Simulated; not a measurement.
# FeO3Pb, PBE: a self-consistent calculation at fixed positions

Program: an electronic-structure code (development build), plane waves with its own PAW datasets. The cell is a known structure type with other elements put in, at an estimated volume. It was generated, and needn't be a real material.

## Input

Lengths are in Å, energies in eV and positions fractional. Keys for the starting density, mixing and convergence are left out.

```yaml
crystal:
  lattice:
    - [3.87730973, 0.0, 0.0]
    - [0.0, 3.87730973, 0.0]
    - [0.0, 0.0, 3.87730973]
  atoms:
    - { symbol: Fe, position: [0.0, 0.0, 0.0], spin: 4.0 }
    - { symbol: O, position: [0.5, 0.0, 0.0] }
    - { symbol: O, position: [0.0, 0.5, 0.0] }
    - { symbol: O, position: [0.0, 0.0, 0.5] }
    - { symbol: Pb, position: [0.5, 0.5, 0.5] }
kpoints:
  mp_grid: { grid: [5, 5, 5], shift: [0.5, 0.5, 0.5] }
magnetization:
  spin_polarized: true
scf:
  occupations: { method: gaussian, width: 0.0428 }
hamiltonian:
  pseudopotentials: { kind: paw }
  xc: pbe
basis:
  ecutwfc: 420
```

## Result

- Free energy: -18087.3439 eV per cell, -3617.4688 eV per atom (its zero depends on the PAW datasets)
- Energy extrapolated to zero smearing: -18087.3424 eV per cell
- Valence electrons: 48
- k-points at the start of the run: 10
- Spin: collinear
- Total spin moment of the cell: about 3.7 μB

Electrons near each atom are the smooth valence density's integral over a sphere (radii in Å: Fe 1.40, O 0.95, Pb 1.40). The spheres may overlap, only waves up to 11 Å⁻¹ are summed, and the values aren't ionic charges. The spin moments are the program's own, from other spheres that don't overlap.

| Atom | Electrons | Spin moment, μB |
|---|---|---|
| Fe 1 | 16.49 | 2.80 |
| O 2 | 5.63 | 0.18 |
| O 3 | 5.63 | 0.18 |
| O 4 | 5.63 | 0.18 |
| Pb 5 | 11.80 | 0.03 |

Long-wave Fourier components of the smooth valence density, as the integral over the cell of the density times exp(-iG·r), in electrons:

| h k l | d, Å | Re | Im |
|---|---|---|---|
| 0 0 1 | 3.877 | 8.43 | 0.00 |
| 0 1 0 | 3.877 | 8.43 | 0.00 |
| 1 0 0 | 3.877 | 8.43 | 0.00 |
| 0 1 1 | 2.742 | 13.2 | 0.00 |
| 0 1 -1 | 2.742 | 13.2 | 0.00 |
| 1 0 1 | 2.742 | 13.2 | 0.00 |
| 1 0 -1 | 2.742 | 13.2 | 0.00 |
| 1 1 0 | 2.742 | 13.2 | 0.00 |
| 1 -1 0 | 2.742 | 13.2 | 0.00 |
| 1 1 1 | 2.239 | -6.37 | 0.00 |
| 1 1 -1 | 2.239 | -6.37 | 0.00 |
| 1 -1 1 | 2.239 | -6.37 | 0.00 |
| 1 -1 -1 | 2.239 | -6.37 | 0.00 |
| 0 0 2 | 1.939 | 20.7 | 0.00 |

This state isn't known to be the ground state.
